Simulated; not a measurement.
# Sb2Cl6NaMo, RPBE: a self-consistent calculation at fixed positions

Program: an electronic-structure code (development build), plane waves with its own PAW datasets. The cell is a known structure type with other elements put in, at an estimated volume. It was generated, and needn't be a real material.

## Input

Lengths are in Å, energies in eV and positions fractional. Keys for the starting density, mixing and convergence are left out.

```yaml
crystal:
  lattice:
    - [0.0, 5.098238, 5.098238]
    - [5.098238, 0.0, 5.098238]
    - [5.098238, 5.098238, 0.0]
  atoms:
    - { symbol: Sb, position: [0.25, 0.25, 0.25] }
    - { symbol: Sb, position: [0.75, 0.75, 0.75] }
    - { symbol: Cl, position: [0.765, 0.235, 0.235] }
    - { symbol: Cl, position: [0.235, 0.765, 0.235] }
    - { symbol: Cl, position: [0.235, 0.765, 0.765] }
    - { symbol: Cl, position: [0.765, 0.235, 0.765] }
    - { symbol: Cl, position: [0.235, 0.235, 0.765] }
    - { symbol: Cl, position: [0.765, 0.765, 0.235] }
    - { symbol: Na, position: [0.5, 0.5, 0.5] }
    - { symbol: Mo, position: [0.0, 0.0, 0.0] }
kpoints:
  mp_grid: { grid: [3, 3, 3], shift: [0.0, 0.0, 0.0] }
magnetization:
  spin_polarized: false
scf:
  occupations: { method: cold, width: 0.0584 }
  lower_state_search: "off"
hamiltonian:
  pseudopotentials: { kind: paw }
  xc: rpbe
basis:
  ecutwfc: 420
```

## Result

- Free energy: -25941.2549 eV per cell, -2594.1255 eV per atom (its zero depends on the PAW datasets)
- Energy extrapolated to zero smearing: -25941.2573 eV per cell
- Valence electrons: 95
- k-points at the start of the run: 4
- Spin: not polarised

Electrons near each atom are the smooth valence density's integral over a sphere (radii in Å: Sb 1.40, Cl 1.28, Na 1.40, Mo 1.40). The spheres may overlap, only waves up to 11 Å⁻¹ are summed, and the values aren't ionic charges.

| Atom | Electrons |
|---|---|
| Sb 1 | 12.69 |
| Sb 2 | 12.69 |
| Cl 3 | 6.22 |
| Cl 4 | 6.22 |
| Cl 5 | 6.22 |
| Cl 6 | 6.22 |
| Cl 7 | 6.22 |
| Cl 8 | 6.22 |
| Na 9 | 8.30 |
| Mo 10 | 12.63 |

Long-wave Fourier components of the smooth valence density, as its integral over the cell times exp(-iG·r), in electrons:

| h k l | d, Å | Re | Im |
|---|---|---|---|
| 0 0 1 | 5.887 | 6.96 | 0.00 |
| 0 1 0 | 5.887 | 6.96 | 0.00 |
| 1 0 0 | 5.887 | 6.96 | 0.00 |
| 1 1 1 | 5.887 | 6.96 | 0.00 |
| 0 1 1 | 5.098 | 6.00 | 0.00 |
| 1 0 1 | 5.098 | 6.00 | 0.00 |
| 1 1 0 | 5.098 | 6.00 | 0.00 |
| 1 2 1 | 3.605 | 27.6 | 0.00 |
| 2 1 1 | 3.605 | 27.6 | 0.00 |
| 0 1 -1 | 3.605 | 27.6 | 0.00 |
| 1 0 -1 | 3.605 | 27.6 | 0.00 |
| 1 1 2 | 3.605 | 27.6 | 0.00 |
| 1 -1 0 | 3.605 | 27.6 | 0.00 |
| 0 1 2 | 3.074 | 0.47 | 0.00 |

This state isn't known to be the ground state.
